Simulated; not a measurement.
# Hg4Mn4, PBE: a self-consistent calculation at fixed positions

Program: an electronic-structure code (development build), plane waves with its own PAW datasets. The cell is a crystal's, with a point defect. It was generated, and needn't be a real material.

## Input

Lengths are in Å, energies in eV and positions fractional. Keys for the starting density, mixing and convergence are left out.

```yaml
crystal:
  lattice:
    - [3.341192, 3.308961, -3.386558]
    - [-3.365773, 3.341135, 3.394094]
    - [3.367063, -0.008494, 3.403804]
  atoms:
    - { symbol: Hg, position: [0.989474, 0.004712, 0.996571] }
    - { symbol: Hg, position: [0.528749, 0.47471, 0.99844] }
    - { symbol: Hg, position: [0.754648, 0.261377, 0.484764] }
    - { symbol: Mn, position: [0.229116, 0.736904, 0.489872] }
    - { symbol: Hg, position: [0.237104, 0.24505, 0.514301] }
    - { symbol: Mn, position: [0.75945, 0.779656, 0.484334] }
    - { symbol: Mn, position: [0.503361, 0.011824, 0.005177] }
    - { symbol: Mn, position: [0.990587, 0.498092, 0.000488] }
kpoints:
  mp_grid: { grid: [4, 4, 4], shift: [0.0, 0.0, 0.0] }
magnetization:
  spin_polarized: false
scf:
  occupations: { method: tetrahedron }
  lower_state_search: "off"
hamiltonian:
  pseudopotentials: { kind: paw }
  xc: pbe
basis:
  ecutwfc: 420
```

## Result

- Free energy: -70839.3994 eV per cell, -8854.9249 eV per atom (its zero depends on the PAW datasets)
- Valence electrons: 140
- k-points at the start of the run: 36
- Spin: not polarised

Electrons near each atom are the smooth valence density's integral over a sphere (radii in Å: Hg 1.40, Mn 1.40). The spheres may overlap, only waves up to 11 Å⁻¹ are summed, and the values aren't ionic charges.

| Atom | Electrons |
|---|---|
| Hg 1 | 18.65 |
| Hg 2 | 18.65 |
| Hg 3 | 18.65 |
| Mn 4 | 13.99 |
| Hg 5 | 18.63 |
| Mn 6 | 14.05 |
| Mn 7 | 14.06 |
| Mn 8 | 14.11 |

Long-wave Fourier components of the smooth valence density, as its integral over the cell times exp(-iG·r), in electrons:

| h k l | d, Å | Re | Im |
|---|---|---|---|
| 0 1 0 | 5.472 | 0.85 | -12.3 |
| 1 0 0 | 5.437 | 4.61 | 5.43 |
| 0 0 1 | 4.787 | 0.25 | -2.12 |
| 1 -1 0 | 4.768 | 6.05 | -4.04 |
| 1 0 -1 | 3.610 | -6.58 | 3.95 |
| 0 1 1 | 3.609 | 1.29 | 1.89 |
| 0 1 -1 | 3.597 | -2.24 | 2.25 |
| 1 0 1 | 3.577 | -0.56 | 4.74 |
| 1 -1 -1 | 3.397 | 4.46 | -8.34 |
| 1 -1 1 | 3.360 | 4.36 | -2.35 |
| 1 1 0 | 3.325 | 5.19 | 2.66 |
| 1 -2 0 | 2.876 | 6.04 | 6.93 |
| 2 -1 0 | 2.860 | 0.72 | 3.11 |
| 0 2 0 | 2.736 | 0.25 | 4.55 |

This state isn't known to be the ground state.
